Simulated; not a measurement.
# Dy2La4, r2SCAN0: a self-consistent calculation at fixed positions

Program: an electronic-structure code (development build), plane waves with its own PAW datasets. The cell is a known structure type with other elements put in, at an estimated volume. It was generated, and needn't be a real material.

## Input

Lengths are in Å, energies in eV and positions fractional. Keys for the starting density, mixing and convergence are left out.

```yaml
crystal:
  lattice:
    - [0.0, 4.648035, 4.648035]
    - [4.648035, 0.0, 4.648035]
    - [4.648035, 4.648035, 0.0]
  atoms:
    - { symbol: Dy, position: [0.0, 0.0, 0.0] }
    - { symbol: Dy, position: [0.25, 0.25, 0.25] }
    - { symbol: La, position: [0.625, 0.625, 0.625] }
    - { symbol: La, position: [0.125, 0.625, 0.625] }
    - { symbol: La, position: [0.625, 0.625, 0.125] }
    - { symbol: La, position: [0.625, 0.125, 0.625] }
kpoints:
  mp_grid: { grid: [2, 2, 2], shift: [0, 0, 0] }
magnetization:
  spin_polarized: false
scf:
  occupations: { method: gaussian, width: 0.0267 }
hamiltonian:
  pseudopotentials: { kind: paw }
  xc: r2scan0
basis:
  ecutwfc: 500
```

## Result

The hybrid ran on the mesh above. Its free energy and density were then corrected to a 4×4×4 mesh, by adding the change that an r2SCAN run showed between the two meshes.

- Free energy: -46272.0729 eV per cell, -7712.0122 eV per atom (its zero depends on the PAW datasets)
- Valence electrons: 84
- Spin: not polarised

Electrons near each atom are the smooth valence density's integral over a sphere (radii in Å: Dy 1.40, La 1.40). The spheres may overlap, only waves up to 11 Å⁻¹ are summed, and the values aren't ionic charges.

| Atom | Electrons |
|---|---|
| Dy 1 | 17.90 |
| Dy 2 | 17.90 |
| La 3 | 8.40 |
| La 4 | 8.40 |
| La 5 | 8.40 |
| La 6 | 8.40 |

Long-wave Fourier components of the smooth valence density, as its integral over the cell times exp(-iG·r), in electrons:

| h k l | d, Å | Re | Im |
|---|---|---|---|
| 1 1 1 | 5.367 | 5.88 | 5.88 |
| 0 0 1 | 5.367 | 5.88 | -5.88 |
| 0 1 0 | 5.367 | 5.88 | -5.88 |
| 1 0 0 | 5.367 | 5.88 | -5.88 |
| 1 1 2 | 3.287 | 27.3 | 0.00 |
| 1 -1 0 | 3.287 | 27.3 | 0.00 |
| 0 1 -1 | 3.287 | 27.3 | 0.00 |
| 1 0 -1 | 3.287 | 27.2 | 0.00 |
| 1 2 1 | 3.287 | 27.3 | 0.00 |
| 2 1 1 | 3.287 | 27.3 | 0.00 |
| 1 -1 1 | 2.803 | 17.0 | -17.0 |
| 1 -1 -1 | 2.803 | 17.0 | 17.0 |
| 0 1 2 | 2.803 | 17.0 | 17.0 |
| 0 2 1 | 2.803 | 17.0 | 17.0 |

This state isn't known to be the ground state.
